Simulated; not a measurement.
# O4I2Co2Ba2Pt4Na2, a composed functional: a self-consistent calculation at fixed positions

Program: an electronic-structure code (development build), plane waves with its own PAW datasets. The cell is a stack of two films. It was generated, and needn't be a real material.

## Input

Lengths are in Å, energies in eV and positions fractional. Keys for the starting density, mixing and convergence are left out.

```yaml
crystal:
  lattice:
    - [6.147575, 0.138026, -0.056024]
    - [-2.522593, -4.891407, 0.093819]
    - [-0.09848, -0.16059, 11.465038]
  atoms:
    - { symbol: O, position: [0.392459, 0.125529, 0.383881] }
    - { symbol: O, position: [0.374658, 0.587521, 0.080305] }
    - { symbol: O, position: [0.386082, 0.60646, 0.382761] }
    - { symbol: O, position: [0.401274, 0.120154, 0.077045] }
    - { symbol: I, position: [0.886775, 0.112796, 0.230214] }
    - { symbol: I, position: [0.872761, 0.618627, 0.533395] }
    - { symbol: Co, position: [0.25678, 0.812999, 0.224321] }
    - { symbol: Co, position: [0.538604, 0.945182, 0.540612] }
    - { symbol: Ba, position: [0.593742, 0.460811, 0.234865] }
    - { symbol: Ba, position: [0.169324, 0.26089, 0.547175] }
    - { symbol: Pt, position: [0.857002, 0.273272, 0.707323] }
    - { symbol: Pt, position: [0.369622, 0.775145, 0.699523] }
    - { symbol: Pt, position: [0.849595, 0.762535, 0.70527] }
    - { symbol: Pt, position: [0.033865, 0.609171, 0.858751] }
    - { symbol: Na, position: [0.659152, 0.91191, 0.903339] }
    - { symbol: Na, position: [0.350279, 0.269546, 0.826037] }
kpoints:
  mp_grid: { grid: [4, 4, 2], shift: [0.5, 0.5, 0.5] }
magnetization:
  spin_polarized: false
scf:
  occupations: { method: fermi_dirac }
  lower_state_search: "off"
hamiltonian:
  pseudopotentials: { kind: paw }
  xc: { exchange: { pbe: 0.76, rpbe: 0.24 }, correlation: vwn5 }
basis:
  ecutwfc: 420
```

## Result

- Free energy: -93264.2415 eV per cell, -5829.0151 eV per atom (its zero depends on the PAW datasets)
- Energy extrapolated to zero smearing: -93263.8502 eV per cell
- Valence electrons: 202
- k-points at the start of the run: 16
- Spin: not polarised

Electrons near each atom are the smooth valence density's integral over a sphere (radii in Å: O 0.95, I 1.40, Co 1.39, Ba 1.40, Pt 1.40, Na 1.40). The spheres may overlap, only waves up to 11 Å⁻¹ are summed, and the values aren't ionic charges.

| Atom | Electrons |
|---|---|
| O 1 | 5.50 |
| O 2 | 5.37 |
| O 3 | 5.48 |
| O 4 | 5.39 |
| I 5 | 15.13 |
| I 6 | 15.63 |
| Co 7 | 15.84 |
| Co 8 | 16.74 |
| Ba 9 | 7.57 |
| Ba 10 | 7.57 |
| Pt 11 | 17.24 |
| Pt 12 | 17.27 |
| Pt 13 | 17.53 |
| Pt 14 | 17.10 |
| Na 15 | 8.31 |
| Na 16 | 8.22 |

Long-wave Fourier components of the smooth valence density, as its integral over the cell times exp(-iG·r), in electrons:

| h k l | d, Å | Re | Im |
|---|---|---|---|
| 0 0 1 | 11.460 | -26.2 | 30.9 |
| 0 0 2 | 5.730 | -39.8 | -21.7 |
| 1 0 0 | 5.401 | -0.45 | 1.47 |
| 1 -1 0 | 4.970 | -33.3 | 7.17 |
| 1 0 -1 | 4.890 | 23.0 | -28.9 |
| 1 0 1 | 4.881 | -16.5 | 4.67 |
| 0 1 0 | 4.832 | 8.16 | 30.0 |
| 1 -1 -1 | 4.613 | 4.11 | 10.7 |
| 1 -1 1 | 4.509 | 4.07 | -9.70 |
| 0 1 1 | 4.498 | -19.5 | -18.6 |
| 0 1 -1 | 4.408 | 10.0 | 5.60 |
| 1 0 -2 | 3.935 | -28.3 | -0.46 |
| 1 0 2 | 3.926 | -10.4 | 2.74 |
| 0 0 3 | 3.820 | -18.9 | 17.0 |

This state isn't known to be the ground state.
